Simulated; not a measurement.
# F5CaPb, a composed functional: a self-consistent calculation at fixed positions

Program: an electronic-structure code (development build), plane waves with its own PAW datasets. The cell is a crystal's, with a point defect. It was generated, and needn't be a real material.

## Input

Lengths are in Å, energies in eV and positions fractional. Keys for the starting density, mixing and convergence are left out.

```yaml
crystal:
  lattice:
    - [0.018258, 4.196994, 4.13826]
    - [4.307799, -0.078639, 4.235157]
    - [4.161456, 4.147548, 0.067704]
  atoms:
    - { symbol: F, position: [0.741662, 0.245359, 0.25325] }
    - { symbol: F, position: [0.240612, 0.750874, 0.257362] }
    - { symbol: F, position: [0.24, 0.757127, 0.75226] }
    - { symbol: F, position: [0.759128, 0.25421, 0.751807] }
    - { symbol: F, position: [0.752108, 0.745212, 0.243381] }
    - { symbol: Ca, position: [0.503015, 0.498874, 0.504363] }
    - { symbol: Pb, position: [0.007191, 0.002362, 0.995469] }
kpoints:
  mp_grid: { grid: [2, 2, 2], shift: [0, 0, 0] }
magnetization:
  spin_polarized: false
scf:
  occupations: { method: fermi_dirac }
hamiltonian:
  pseudopotentials: { kind: paw }
  xc:
    exchange: pbe
    correlation: pbe
    exx: { coeff: 0.16, omega: 0.206 }
basis:
  ecutwfc: 420
```

## Result

The hybrid ran on the mesh above. Its free energy and density were then corrected to a 4×4×4 mesh, by adding the change that a PBE run showed between the two meshes.

- Free energy: -17771.0490 eV per cell, -2538.7213 eV per atom (its zero depends on the PAW datasets)
- Valence electrons: 59
- k-points at the start of the run: 8
- Spin: not polarised

Electrons near each atom are the smooth valence density's integral over a sphere (radii in Å: F 0.96, Ca 1.40, Pb 1.40). The spheres may overlap, only waves up to 11 Å⁻¹ are summed, and the values aren't ionic charges.

| Atom | Electrons |
|---|---|
| F 1 | 6.74 |
| F 2 | 6.74 |
| F 3 | 6.75 |
| F 4 | 6.75 |
| F 5 | 6.76 |
| Ca 6 | 8.83 |
| Pb 7 | 12.14 |

Long-wave Fourier components of the smooth valence density, as its integral over the cell times exp(-iG·r), in electrons:

| h k l | d, Å | Re | Im |
|---|---|---|---|
| 0 1 0 | 4.969 | 3.05 | 6.38 |
| 1 1 1 | 4.848 | 3.52 | 6.49 |
| 1 0 0 | 4.817 | 3.75 | 6.24 |
| 0 0 1 | 4.744 | 2.81 | -6.05 |
| 0 1 1 | 4.222 | 22.8 | 0.20 |
| 1 0 1 | 4.210 | 22.8 | 0.56 |
| 1 1 0 | 4.150 | 35.3 | -0.47 |
| 1 -1 0 | 3.027 | -3.49 | -1.54 |
| 1 2 1 | 3.019 | 7.57 | -2.07 |
| 0 1 -1 | 2.965 | 7.44 | -0.19 |
| 2 1 1 | 2.947 | 7.40 | 0.20 |
| 1 1 2 | 2.937 | -3.58 | 0.78 |
| 1 0 -1 | 2.903 | 7.26 | -0.78 |
| 0 2 1 | 2.592 | 0.17 | 5.06 |

This state isn't known to be the ground state.
